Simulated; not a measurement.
# Mo8Cu8, r2SCAN: a self-consistent calculation at fixed positions

Program: an electronic-structure code (development build), plane waves with its own PAW datasets. The cell is a known structure type with other elements put in, at an estimated volume. It was generated, and needn't be a real material.

## Input

Lengths are in Å, energies in eV and positions fractional. Keys for the starting density, mixing and convergence are left out.

```yaml
crystal:
  lattice:
    - [10.802645, 0.0, 0.0]
    - [0.0, 5.947675, 0.0]
    - [-0.561306, 0.0, 5.938017]
  atoms:
    - { symbol: Mo, position: [0.407, 0.284, 0.849] }
    - { symbol: Mo, position: [0.093, 0.784, 0.651] }
    - { symbol: Mo, position: [0.593, 0.716, 0.151] }
    - { symbol: Mo, position: [0.907, 0.216, 0.349] }
    - { symbol: Cu, position: [0.3551, 0.7905, 0.7529] }
    - { symbol: Cu, position: [0.1449, 0.2905, 0.7471] }
    - { symbol: Cu, position: [0.6449, 0.2095, 0.2471] }
    - { symbol: Cu, position: [0.8551, 0.7095, 0.2529] }
    - { symbol: Cu, position: [0.3597, 0.3783, 0.3436] }
    - { symbol: Cu, position: [0.1403, 0.8783, 0.1564] }
    - { symbol: Cu, position: [0.6403, 0.6217, 0.6564] }
    - { symbol: Cu, position: [0.8597, 0.1217, 0.8436] }
    - { symbol: Mo, position: [0.5955, 0.132, 0.7453] }
    - { symbol: Mo, position: [0.9045, 0.632, 0.7547] }
    - { symbol: Mo, position: [0.4045, 0.868, 0.2547] }
    - { symbol: Mo, position: [0.0955, 0.368, 0.2453] }
kpoints:
  mp_grid: { grid: [2, 3, 3], shift: [0.5, 0.0, 0.0] }
magnetization:
  spin_polarized: false
scf:
  occupations: { method: fermi_dirac }
  lower_state_search: "off"
hamiltonian:
  pseudopotentials: { kind: paw }
  xc: r2scan
basis:
  ecutwfc: 500
```

## Result

- Free energy: -92760.8768 eV per cell, -5797.5548 eV per atom (its zero depends on the PAW datasets)
- Energy extrapolated to zero smearing: -92760.5616 eV per cell
- Valence electrons: 264
- k-points at the start of the run: 6
- Spin: not polarised

Electrons near each atom are the smooth valence density's integral over a sphere (radii in Å: Mo 1.40, Cu 1.40). The spheres may overlap, only waves up to 11 Å⁻¹ are summed, and the values aren't ionic charges.

| Atom | Electrons |
|---|---|
| Mo 1 | 12.33 |
| Mo 2 | 12.33 |
| Mo 3 | 12.33 |
| Mo 4 | 12.33 |
| Cu 5 | 18.12 |
| Cu 6 | 18.12 |
| Cu 7 | 18.12 |
| Cu 8 | 18.12 |
| Cu 9 | 18.09 |
| Cu 10 | 18.09 |
| Cu 11 | 18.09 |
| Cu 12 | 18.09 |
| Mo 13 | 12.33 |
| Mo 14 | 12.33 |
| Mo 15 | 12.33 |
| Mo 16 | 12.33 |

Long-wave Fourier components of the smooth valence density, as its integral over the cell times exp(-iG·r), in electrons:

| h k l | d, Å | Re | Im |
|---|---|---|---|
| 1 0 -1 | 5.418 | -2.37 | 0.00 |
| 2 0 0 | 5.377 | 4.17 | 0.00 |
| 1 1 0 | 5.205 | 3.84 | 0.00 |
| 1 -1 0 | 5.205 | 3.84 | 0.00 |
| 1 0 1 | 5.003 | 7.92 | 0.00 |
| 0 1 1 | 4.202 | 21.0 | 0.00 |
| 0 1 -1 | 4.202 | 21.0 | 0.00 |
| 1 1 -1 | 4.005 | -4.94 | 0.00 |
| 1 -1 -1 | 4.005 | 4.94 | 0.00 |
| 2 1 0 | 3.989 | -8.51 | 0.00 |
| 2 -1 0 | 3.989 | 8.51 | 0.00 |
| 1 1 1 | 3.829 | 20.8 | 0.00 |
| 1 -1 1 | 3.829 | -20.8 | 0.00 |
| 2 1 -1 | 3.424 | 17.6 | 0.00 |

This state isn't known to be the ground state.
